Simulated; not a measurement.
# Cs2Yb2Cd2Au6, a composed functional: a self-consistent calculation at fixed positions

Program: an electronic-structure code (development build), plane waves with its own PAW datasets. The cell is a known structure type with other elements put in, at an estimated volume. It was generated, and needn't be a real material.

## Input

Lengths are in Å, energies in eV and positions fractional. Keys for the starting density, mixing and convergence are left out.

```yaml
crystal:
  lattice:
    - [4.203023, 0.0, 0.0]
    - [2.101511, -7.671385, 0.0]
    - [0.0, 0.0, -10.99977]
  atoms:
    - { symbol: Cs, position: [0.2537, 0.4926, 0.75] }
    - { symbol: Cs, position: [0.7463, 0.5074, 0.25] }
    - { symbol: Yb, position: [0.0, 0.0, 0.5] }
    - { symbol: Yb, position: [0.0, 0.0, 0.0] }
    - { symbol: Cd, position: [0.46077, 0.07846, 0.25] }
    - { symbol: Cd, position: [0.53923, 0.92154, 0.75] }
    - { symbol: Au, position: [0.0647, 0.8706, 0.25] }
    - { symbol: Au, position: [0.9353, 0.1294, 0.75] }
    - { symbol: Au, position: [0.37325, 0.2535, 0.44784] }
    - { symbol: Au, position: [0.62675, 0.7465, 0.94784] }
    - { symbol: Au, position: [0.62675, 0.7465, 0.55216] }
    - { symbol: Au, position: [0.37325, 0.2535, 0.05216] }
kpoints:
  mp_grid: { grid: [5, 3, 2], shift: [0.5, 0.5, 0.5] }
magnetization:
  spin_polarized: false
scf:
  occupations: { method: fermi_dirac }
  lower_state_search: standard
hamiltonian:
  pseudopotentials: { kind: paw }
  xc: { exchange: r2scan, correlation: pbe }
basis:
  ecutwfc: 500
```

## Result

- Free energy: -134485.5938 eV per cell, -11207.1328 eV per atom (its zero depends on the PAW datasets)
- Energy extrapolated to zero smearing: -134485.4126 eV per cell
- Valence electrons: 220
- k-points at the start of the run: 8
- Spin: not polarised

Electrons near each atom are the smooth valence density's integral over a sphere (radii in Å: Cs 1.40, Yb 1.40, Cd 1.40, Au 1.40). The spheres may overlap, only waves up to 11 Å⁻¹ are summed, and the values aren't ionic charges.

| Atom | Electrons |
|---|---|
| Cs 1 | 6.70 |
| Cs 2 | 6.70 |
| Yb 3 | 22.05 |
| Yb 4 | 22.05 |
| Cd 5 | 19.00 |
| Cd 6 | 19.00 |
| Au 7 | 17.94 |
| Au 8 | 17.94 |
| Au 9 | 17.89 |
| Au 10 | 17.89 |
| Au 11 | 17.89 |
| Au 12 | 17.89 |

Long-wave Fourier components of the smooth valence density, as its integral over the cell times exp(-iG·r), in electrons:

| h k l | d, Å | Re | Im |
|---|---|---|---|
| 0 1 0 | 7.671 | 85.3 | 0.00 |
| 0 1 1 | 6.292 | -13.6 | 0.00 |
| 0 1 -1 | 6.292 | 13.6 | 0.00 |
| 0 0 2 | 5.500 | 13.5 | 0.00 |
| 0 1 2 | 4.470 | -1.15 | 0.00 |
| 0 1 -2 | 4.470 | -1.15 | 0.00 |
| 1 0 0 | 4.054 | -7.00 | 0.00 |
| 1 1 0 | 4.054 | -7.01 | 0.00 |
| 0 2 0 | 3.836 | 5.15 | 0.00 |
| 1 0 1 | 3.804 | -22.6 | 0.00 |
| 1 0 -1 | 3.804 | 22.6 | 0.00 |
| 1 1 1 | 3.804 | 22.6 | 0.00 |
| 1 1 -1 | 3.804 | -22.6 | 0.00 |
| 0 2 1 | 3.622 | 2.05 | 0.00 |

This state isn't known to be the ground state.
